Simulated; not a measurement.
# NaN2, PBE: a self-consistent calculation at fixed positions

Program: an electronic-structure code (development build), plane waves with its own PAW datasets. The cell is a known structure type with other elements put in, at an estimated volume. It was generated, and needn't be a real material.

## Input

Lengths are in Å, energies in eV and positions fractional. Keys for the starting density, mixing and convergence are left out.

```yaml
crystal:
  lattice:
    - [1.57836, 2.733797, 0.0]
    - [-1.57836, 2.733797, 0.0]
    - [0.0, 0.0, 5.087275]
  atoms:
    - { symbol: Na, position: [0.0, 0.0, 0.0] }
    - { symbol: "N", position: [0.33333, 0.33334, 0.2492] }
    - { symbol: "N", position: [0.66667, 0.66666, 0.7508] }
kpoints:
  mp_grid: { grid: [7, 7, 4], shift: [0.0, 0.0, 0.5] }
magnetization:
  spin_polarized: false
scf:
  occupations: { method: fermi_dirac }
  lower_state_search: "off"
hamiltonian:
  pseudopotentials: { kind: paw }
  xc: pbe
basis:
  ecutwfc: 420
```

## Result

- Free energy: -2244.0599 eV per cell, -748.0200 eV per atom (its zero depends on the PAW datasets)
- Energy extrapolated to zero smearing: -2243.9605 eV per cell
- Valence electrons: 19
- k-points at the start of the run: 24
- Spin: not polarised

Electrons near each atom are the smooth valence density's integral over a sphere (radii in Å: Na 1.40, N 1.02). The spheres may overlap, only waves up to 11 Å⁻¹ are summed, and the values aren't ionic charges.

| Atom | Electrons |
|---|---|
| Na 1 | 8.89 |
| N 2 | 4.17 |
| N 3 | 4.17 |

Long-wave Fourier components of the smooth valence density, as its integral over the cell times exp(-iG·r), in electrons:

| h k l | d, Å | Re | Im |
|---|---|---|---|
| 0 0 1 | 5.087 | 7.85 | 0.00 |
| 0 1 0 | 2.734 | 3.48 | 0.00 |
| 1 0 0 | 2.734 | 3.48 | 0.00 |
| 1 1 0 | 2.734 | 3.48 | 0.00 |
| 0 0 2 | 2.544 | 0.80 | 0.00 |
| 0 1 1 | 2.408 | 1.61 | 0.00 |
| 0 1 -1 | 2.408 | 10.3 | 0.00 |
| 1 0 1 | 2.408 | 1.61 | 0.00 |
| 1 0 -1 | 2.408 | 10.3 | 0.00 |
| 1 1 1 | 2.408 | 10.3 | 0.00 |
| 1 1 -1 | 2.408 | 1.61 | 0.00 |
| 0 1 2 | 1.862 | 6.59 | 0.00 |
| 0 1 -2 | 1.862 | 6.82 | 0.00 |
| 1 0 2 | 1.862 | 6.59 | 0.00 |

This state isn't known to be the ground state.
